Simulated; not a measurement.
# Hg6Se4, B3LYP: a self-consistent calculation at fixed positions

Program: an electronic-structure code (development build), plane waves with its own PAW datasets. The cell is a known structure type with other elements put in, then strained and with its atoms displaced. It was generated, and needn't be a real material.

## Input

Lengths are in Å, energies in eV and positions fractional. Keys for the starting density, mixing and convergence are left out.

```yaml
crystal:
  lattice:
    - [4.375109, 0.017052, 0.067235]
    - [0.033792, 8.401224, -0.098331]
    - [-1.993649, -0.085437, 6.61525]
  atoms:
    - { symbol: Hg, position: [0.650789, 0.129915, 0.43649] }
    - { symbol: Hg, position: [0.384158, 0.642941, 0.115244] }
    - { symbol: Hg, position: [0.362122, 0.85257, 0.575893] }
    - { symbol: Hg, position: [0.601172, 0.367321, 0.906077] }
    - { symbol: Hg, position: [0.967334, 0.982143, 0.967305] }
    - { symbol: Hg, position: [0.96691, 0.48122, 0.509154] }
    - { symbol: Se, position: [0.225033, 0.350037, 0.246794] }
    - { symbol: Se, position: [0.80376, 0.833828, 0.265566] }
    - { symbol: Se, position: [0.816003, 0.655419, 0.714861] }
    - { symbol: Se, position: [0.237491, 0.081455, 0.808264] }
kpoints:
  mp_grid: { grid: [3, 1, 2], shift: [0, 0, 0] }
magnetization:
  spin_polarized: false
scf:
  occupations: { method: fermi_dirac }
hamiltonian:
  pseudopotentials: { kind: paw }
  xc: b3lyp
basis:
  ecutwfc: 420
```

## Result

The hybrid ran on the mesh above. Its free energy and density were then corrected to a 4×2×3 mesh, by adding the change that a BLYP run showed between the two meshes.

- Free energy: -104882.8617 eV per cell, -10488.2862 eV per atom (its zero depends on the PAW datasets)
- Valence electrons: 184
- k-points at the start of the run: 4
- Spin: not polarised

Electrons near each atom are the smooth valence density's integral over a sphere (radii in Å: Hg 1.40, Se 1.40). The spheres may overlap, only waves up to 11 Å⁻¹ are summed, and the values aren't ionic charges.

| Atom | Electrons |
|---|---|
| Hg 1 | 18.57 |
| Hg 2 | 18.62 |
| Hg 3 | 18.64 |
| Hg 4 | 18.56 |
| Hg 5 | 19.05 |
| Hg 6 | 18.74 |
| Se 7 | 14.96 |
| Se 8 | 15.09 |
| Se 9 | 15.29 |
| Se 10 | 15.80 |

Long-wave Fourier components of the smooth valence density, as its integral over the cell times exp(-iG·r), in electrons:

| h k l | d, Å | Re | Im |
|---|---|---|---|
| 0 1 0 | 8.399 | 3.20 | 7.89 |
| 0 0 1 | 6.644 | -3.55 | 2.82 |
| 0 1 -1 | 5.271 | 0.92 | -11.9 |
| 0 1 1 | 5.152 | 1.50 | 4.45 |
| 1 0 0 | 4.208 | -0.38 | 4.42 |
| 0 2 0 | 4.200 | 11.4 | 7.27 |
| 1 0 -1 | 4.098 | -0.62 | -13.1 |
| 1 1 0 | 3.764 | -1.47 | 2.02 |
| 1 -1 0 | 3.761 | 5.89 | -6.89 |
| 1 1 -1 | 3.706 | 10.0 | 1.48 |
| 1 -1 -1 | 3.661 | 6.64 | 2.86 |
| 0 2 -1 | 3.588 | -8.48 | -14.5 |
| 0 2 1 | 3.513 | 17.0 | 14.6 |
| 0 0 2 | 3.322 | 7.85 | 6.20 |

This state isn't known to be the ground state.
